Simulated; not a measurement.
# La2Si4Al2, r2SCAN: a self-consistent calculation at fixed positions

Program: an electronic-structure code (development build), plane waves with its own PAW datasets. The cell is strained, with displaced atoms. It was generated, and needn't be a real material.

## Input

Lengths are in Å, energies in eV and positions fractional. Keys for the starting density, mixing and convergence are left out.

```yaml
crystal:
  lattice:
    - [2.051163, 3.467693, -0.01787]
    - [-2.236915, 3.574937, -0.198864]
    - [0.493335, -0.34107, 11.855812]
  atoms:
    - { symbol: La, position: [0.934724, 0.979573, 0.178535] }
    - { symbol: La, position: [0.98312, 0.999488, 0.814687] }
    - { symbol: Si, position: [0.271603, 0.306716, 0.000763] }
    - { symbol: Si, position: [0.671586, 0.641151, 0.009426] }
    - { symbol: Si, position: [0.338567, 0.299724, 0.35378] }
    - { symbol: Si, position: [0.635257, 0.700591, 0.666771] }
    - { symbol: Al, position: [0.338774, 0.311742, 0.571346] }
    - { symbol: Al, position: [0.671759, 0.68472, 0.40523] }
kpoints:
  mp_grid: { grid: [5, 5, 2], shift: [0.5, 0.5, 0.0] }
magnetization:
  spin_polarized: false
scf:
  occupations: { method: gaussian, width: 0.2108 }
  lower_state_search: "off"
hamiltonian:
  pseudopotentials: { kind: paw }
  xc: r2scan
basis:
  ecutwfc: 500
```

## Result

- Free energy: -16169.1745 eV per cell, -2021.1468 eV per atom (its zero depends on the PAW datasets)
- Energy extrapolated to zero smearing: -16169.1515 eV per cell
- Valence electrons: 44
- k-points at the start of the run: 26
- Spin: not polarised

Electrons near each atom are the smooth valence density's integral over a sphere (radii in Å: La 1.40, Si 1.40, Al 1.40). The spheres may overlap, only waves up to 11 Å⁻¹ are summed, and the values aren't ionic charges.

| Atom | Electrons |
|---|---|
| La 1 | 8.28 |
| La 2 | 8.28 |
| Si 3 | 3.57 |
| Si 4 | 3.59 |
| Si 5 | 3.50 |
| Si 6 | 3.37 |
| Al 7 | 1.95 |
| Al 8 | 2.07 |

Long-wave Fourier components of the smooth valence density, as the integral over the cell of the density times exp(-iG·r), in electrons:

| h k l | d, Å | Re | Im |
|---|---|---|---|
| 0 0 1 | 11.810 | 7.09 | -0.12 |
| 0 0 2 | 5.905 | -5.15 | -0.28 |
| 0 0 3 | 3.937 | -3.51 | -1.87 |
| 0 1 0 | 3.731 | 7.30 | 0.43 |
| 0 1 -1 | 3.666 | 5.29 | 0.03 |
| 1 0 0 | 3.576 | 6.04 | 2.32 |
| 1 1 0 | 3.514 | 4.36 | 2.29 |
| 1 0 1 | 3.461 | 4.73 | 1.45 |
| 0 1 1 | 3.459 | 2.47 | 0.47 |
| 1 1 -1 | 3.421 | 0.37 | -0.45 |
| 1 0 -1 | 3.386 | 4.57 | 0.86 |
| 1 1 1 | 3.317 | 6.40 | 1.32 |
| 0 1 -2 | 3.309 | -9.54 | -0.94 |
| 1 0 2 | 3.114 | -3.52 | -1.67 |

This state isn't known to be the ground state.
